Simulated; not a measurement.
# Bi2Mo2P8, r2SCAN: a self-consistent calculation at fixed positions

Program: an electronic-structure code (development build), plane waves with its own PAW datasets. The cell is a known structure type with other elements put in, at an estimated volume. It was generated, and needn't be a real material.

## Input

Lengths are in Å, energies in eV and positions fractional. Keys for the starting density, mixing and convergence are left out.

```yaml
crystal:
  lattice:
    - [-4.24191231, 4.24191231, 3.82428534]
    - [4.24191231, -4.24191231, 3.82428534]
    - [4.24191231, 4.24191231, -3.82428534]
  atoms:
    - { symbol: Bi, position: [0.875, 0.125, 0.75] }
    - { symbol: Bi, position: [0.125, 0.875, 0.25] }
    - { symbol: Mo, position: [0.625, 0.375, 0.25] }
    - { symbol: Mo, position: [0.375, 0.625, 0.75] }
    - { symbol: P, position: [0.28, 0.208, 0.072] }
    - { symbol: P, position: [0.208, 0.636, 0.928] }
    - { symbol: P, position: [0.636, 0.208, 0.428] }
    - { symbol: P, position: [0.208, 0.28, 0.572] }
    - { symbol: P, position: [0.72, 0.792, 0.928] }
    - { symbol: P, position: [0.792, 0.72, 0.428] }
    - { symbol: P, position: [0.364, 0.792, 0.572] }
    - { symbol: P, position: [0.792, 0.364, 0.072] }
kpoints:
  mp_grid: { grid: [3, 3, 3], shift: [0.5, 0.5, 0.5] }
magnetization:
  spin_polarized: false
scf:
  occupations: { method: cold, width: 0.167 }
  lower_state_search: "off"
hamiltonian:
  pseudopotentials: { kind: paw }
  xc: r2scan
basis:
  ecutwfc: 500
```

## Result

- Free energy: -40812.8112 eV per cell, -3401.0676 eV per atom (its zero depends on the PAW datasets)
- Energy extrapolated to zero smearing: -40812.8140 eV per cell
- Valence electrons: 98
- k-points at the start of the run: 6
- Spin: not polarised

Electrons near each atom are the smooth valence density's integral over a sphere (radii in Å: Bi 1.40, Mo 1.40, P 1.39). The spheres may overlap, only waves up to 11 Å⁻¹ are summed, and the values aren't ionic charges.

| Atom | Electrons |
|---|---|
| Bi 1 | 12.73 |
| Bi 2 | 12.73 |
| Mo 3 | 14.53 |
| Mo 4 | 14.53 |
| P 5 | 5.00 |
| P 6 | 5.00 |
| P 7 | 5.00 |
| P 8 | 5.00 |
| P 9 | 5.00 |
| P 10 | 5.00 |
| P 11 | 5.00 |
| P 12 | 5.00 |

Long-wave Fourier components of the smooth valence density, as its integral over the cell times exp(-iG·r), in electrons:

| h k l | d, Å | Re | Im |
|---|---|---|---|
| 0 1 0 | 5.681 | -1.96 | 0.00 |
| 0 1 -1 | 5.681 | 1.96 | 0.00 |
| 1 0 0 | 5.681 | -1.96 | 0.00 |
| 1 0 -1 | 5.681 | -1.96 | 0.00 |
| 1 -1 -1 | 4.242 | 45.9 | 0.00 |
| 1 -1 1 | 4.242 | -45.9 | 0.00 |
| 1 0 -2 | 3.399 | 5.16 | 0.00 |
| 1 -2 0 | 3.399 | 5.16 | 0.00 |
| 2 -1 -1 | 3.399 | -5.16 | 0.00 |
| 1 -2 1 | 3.399 | 5.16 | 0.00 |
| 2 -1 0 | 3.399 | 5.16 | 0.00 |
| 0 1 1 | 3.399 | -5.16 | 0.00 |
| 0 1 -2 | 3.399 | 5.16 | 0.00 |
| 1 0 1 | 3.399 | 5.16 | 0.00 |

This state isn't known to be the ground state.
